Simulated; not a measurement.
# Co2B2Ho, LDA with spin-orbit coupling: a self-consistent calculation at fixed positions

Program: an electronic-structure code (development build), plane waves with its own PAW datasets. The cell matches entry 1510996 of the Crystallography Open Database, at 1.003 times its volume per atom.

## Input

Lengths are in Å, energies in eV and positions fractional. Keys for the starting density, mixing and convergence are left out.

```yaml
crystal:
  lattice:
    - [-1.77766088, 1.77766088, 4.63021675]
    - [1.77766088, -1.77766088, 4.63021675]
    - [1.77766088, 1.77766088, -4.63021675]
  atoms:
    - { symbol: Co, position: [0.75, 0.25, 0.5], spin: 3, spin_axis: [-0.3374, 0.3374, 0.87882] }
    - { symbol: Co, position: [0.25, 0.75, 0.5], spin: 3, spin_axis: [-0.3374, 0.3374, 0.87882] }
    - { symbol: B, position: [0.375, 0.375, 0.0] }
    - { symbol: B, position: [0.625, 0.625, 0.0] }
    - { symbol: Ho, position: [0.0, 0.0, 0.0], spin: 4, spin_axis: [-0.3374, 0.3374, 0.87882] }
kpoints:
  mp_grid: { grid: [5, 5, 7], shift: [0.5, 0.5, 0.5] }
magnetization:
  noncollinear: true
  spin_orbit: true
scf:
  occupations: { method: fermi_dirac }
hamiltonian:
  pseudopotentials: { kind: paw_fr }
  xc: lda
basis:
  ecutwfc: 420
```

## Result

- Free energy: -21540.3121 eV per cell, -4308.0624 eV per atom (its zero depends on the PAW datasets)
- Energy extrapolated to zero smearing: -21540.1696 eV per cell
- Valence electrons: 61
- k-points at the start of the run: 88
- Spin: spinor wavefunctions
- Total spin moment of the cell: about (0.0, 0.0, 3.7) μB

Electrons near each atom are the smooth valence density's integral over a sphere (radii in Å: Co 1.39, B 1.15, Ho 1.40). The spheres may overlap, only waves up to 11 Å⁻¹ are summed, and the values aren't ionic charges. The spin moments are the program's own, under a smooth weight round each atom that overlaps its neighbours', so an atom can show some of a neighbour's spin and they needn't add up to the total.

| Atom | Electrons | Spin moment (x, y, z), μB |
|---|---|---|
| Co 1 | 17.23 | 0.00, 0.00, 0.06 |
| Co 2 | 17.23 | 0.00, 0.00, 0.06 |
| B 3 | 2.83 | 0.00, 0.00, 0.01 |
| B 4 | 2.83 | 0.00, 0.00, 0.01 |
| Ho 5 | 18.96 | 0.00, 0.02, 3.47 |

Long-wave Fourier components of the smooth valence density, as its integral over the cell times exp(-iG·r), in electrons:

| h k l | d, Å | Re | Im |
|---|---|---|---|
| 1 1 -1 | 4.630 | -12.8 | 0.00 |
| 0 1 -1 | 3.319 | 12.2 | 0.00 |
| 0 1 0 | 3.319 | 12.2 | 0.00 |
| 1 0 0 | 3.319 | 12.2 | 0.00 |
| 1 0 -1 | 3.319 | 12.2 | 0.00 |
| 0 0 1 | 2.514 | -9.04 | 0.00 |
| 1 -1 0 | 2.514 | -9.04 | 0.00 |
| 1 2 -2 | 2.331 | 12.1 | 0.00 |
| 1 2 -1 | 2.331 | 12.1 | 0.00 |
| 2 1 -1 | 2.331 | 12.1 | 0.00 |
| 2 1 -2 | 2.331 | 12.1 | 0.00 |
| 2 2 -2 | 2.315 | 30.6 | 0.00 |
| 0 2 -1 | 2.209 | 31.0 | 0.00 |
| 1 1 0 | 2.209 | 31.0 | 0.00 |

This state isn't known to be the ground state. An open f shell has many self-consistent states, and a run often ends in a higher one.
